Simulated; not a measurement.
# Br6CdNa, r2SCAN: a self-consistent calculation at fixed positions

Program: an electronic-structure code (development build), plane waves with its own PAW datasets. The cell is a known structure type with other elements put in, at an estimated volume. It was generated, and needn't be a real material.

## Input

Lengths are in Å, energies in eV and positions fractional. Keys for the starting density, mixing and convergence are left out.

```yaml
crystal:
  lattice:
    - [0.0, 5.486906, 5.486906]
    - [5.486906, 0.0, 5.486906]
    - [5.486906, 5.486906, 0.0]
  atoms:
    - { symbol: Br, position: [0.788, 0.212, 0.212] }
    - { symbol: Br, position: [0.212, 0.788, 0.212] }
    - { symbol: Br, position: [0.212, 0.788, 0.788] }
    - { symbol: Br, position: [0.788, 0.212, 0.788] }
    - { symbol: Br, position: [0.212, 0.212, 0.788] }
    - { symbol: Br, position: [0.788, 0.788, 0.212] }
    - { symbol: Cd, position: [0.0, 0.0, 0.0] }
    - { symbol: Na, position: [0.5, 0.5, 0.5] }
kpoints:
  mp_grid: { grid: [3, 3, 3], shift: [0.0, 0.0, 0.0] }
magnetization:
  spin_polarized: false
scf:
  occupations: { method: methfessel_paxton, width: 0.2464 }
  lower_state_search: "off"
hamiltonian:
  pseudopotentials: { kind: paw }
  xc: r2scan
basis:
  ecutwfc: 500
```

## Result

- Free energy: -26513.1360 eV per cell, -3314.1420 eV per atom (its zero depends on the PAW datasets)
- Energy extrapolated to zero smearing: -26513.1306 eV per cell
- Valence electrons: 71
- k-points at the start of the run: 4
- Spin: not polarised

Electrons near each atom are the smooth valence density's integral over a sphere (radii in Å: Br 1.40, Cd 1.40, Na 1.40). The spheres may overlap, only waves up to 11 Å⁻¹ are summed, and the values aren't ionic charges.

| Atom | Electrons |
|---|---|
| Br 1 | 6.13 |
| Br 2 | 6.13 |
| Br 3 | 6.13 |
| Br 4 | 6.13 |
| Br 5 | 6.13 |
| Br 6 | 6.13 |
| Cd 7 | 19.67 |
| Na 8 | 8.11 |

Long-wave Fourier components of the smooth valence density, as its integral over the cell times exp(-iG·r), in electrons:

| h k l | d, Å | Re | Im |
|---|---|---|---|
| 0 1 0 | 6.336 | 18.0 | 0.00 |
| 1 0 0 | 6.336 | 18.0 | 0.00 |
| 1 1 1 | 6.336 | 18.0 | 0.00 |
| 0 0 1 | 6.336 | 18.0 | 0.00 |
| 0 1 1 | 5.487 | 36.8 | 0.00 |
| 1 0 1 | 5.487 | 36.8 | 0.00 |
| 1 1 0 | 5.487 | 36.8 | 0.00 |
| 1 1 2 | 3.880 | 16.1 | 0.00 |
| 1 2 1 | 3.880 | 16.1 | 0.00 |
| 1 -1 0 | 3.880 | 16.1 | 0.00 |
| 2 1 1 | 3.880 | 16.1 | 0.00 |
| 0 1 -1 | 3.880 | 16.1 | 0.00 |
| 1 0 -1 | 3.880 | 16.1 | 0.00 |
| 0 1 2 | 3.309 | 6.05 | 0.00 |

This state isn't known to be the ground state.
